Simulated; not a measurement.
# Th2H4, PBE: a self-consistent calculation at fixed positions

Program: an electronic-structure code (development build), plane waves with its own PAW datasets. The cell is strained, with displaced atoms. It was generated, and needn't be a real material.

## Input

Lengths are in Å, energies in eV and positions fractional. Keys for the starting density, mixing and convergence are left out.

```yaml
crystal:
  lattice:
    - [0.018683, 4.042325, 4.969444]
    - [2.06288, -2.084334, 2.543828]
    - [2.069772, 2.097122, -2.539023]
  atoms:
    - { symbol: Th, position: [0.005629, 0.035706, 0.035648] }
    - { symbol: Th, position: [0.523556, 0.530519, 0.480779] }
    - { symbol: H, position: [0.389013, 0.869119, 0.108016] }
    - { symbol: H, position: [0.865067, 0.361051, 0.608598] }
    - { symbol: H, position: [0.053503, 0.672006, 0.429274] }
    - { symbol: H, position: [0.621111, 0.13456, 0.878537] }
kpoints:
  mp_grid: { grid: [3, 5, 5], shift: [0.0, 0.5, 0.5] }
magnetization:
  spin_polarized: false
scf:
  occupations: { method: fermi_dirac }
  lower_state_search: "off"
hamiltonian:
  pseudopotentials: { kind: paw }
  xc: pbe
basis:
  ecutwfc: 420
```

## Result

- Free energy: -26533.1741 eV per cell, -4422.1957 eV per atom (its zero depends on the PAW datasets)
- Energy extrapolated to zero smearing: -26533.1341 eV per cell
- Valence electrons: 28
- k-points at the start of the run: 38
- Spin: not polarised

Electrons near each atom are the smooth valence density's integral over a sphere (radii in Å: Th 1.40, H 0.66). The spheres may overlap, only waves up to 11 Å⁻¹ are summed, and the values aren't ionic charges.

| Atom | Electrons |
|---|---|
| Th 1 | 8.52 |
| Th 2 | 8.51 |
| H 3 | 0.67 |
| H 4 | 0.70 |
| H 5 | 0.69 |
| H 6 | 0.69 |

Long-wave Fourier components of the smooth valence density, as its integral over the cell times exp(-iG·r), in electrons:

| h k l | d, Å | Re | Im |
|---|---|---|---|
| 1 0 0 | 6.279 | 0.21 | 1.47 |
| 0 0 1 | 3.485 | -0.23 | -1.49 |
| 0 1 0 | 3.475 | 0.16 | -0.09 |
| 0 1 -1 | 3.226 | 8.47 | -1.30 |
| 1 1 0 | 3.196 | 8.04 | -2.48 |
| 1 0 -1 | 3.188 | 7.36 | -0.52 |
| 2 0 0 | 3.139 | 8.59 | -1.21 |
| 1 1 -1 | 3.133 | 0.65 | 1.41 |
| 1 0 1 | 2.924 | 4.32 | -1.24 |
| 1 -1 0 | 2.905 | 4.46 | 0.41 |
| 1 -1 1 | 2.663 | -0.08 | -0.34 |
| 2 1 -1 | 2.512 | 2.40 | -2.14 |
| 2 1 0 | 2.471 | 0.03 | 0.80 |
| 2 0 -1 | 2.460 | -0.36 | 1.51 |

This state isn't known to be the ground state.
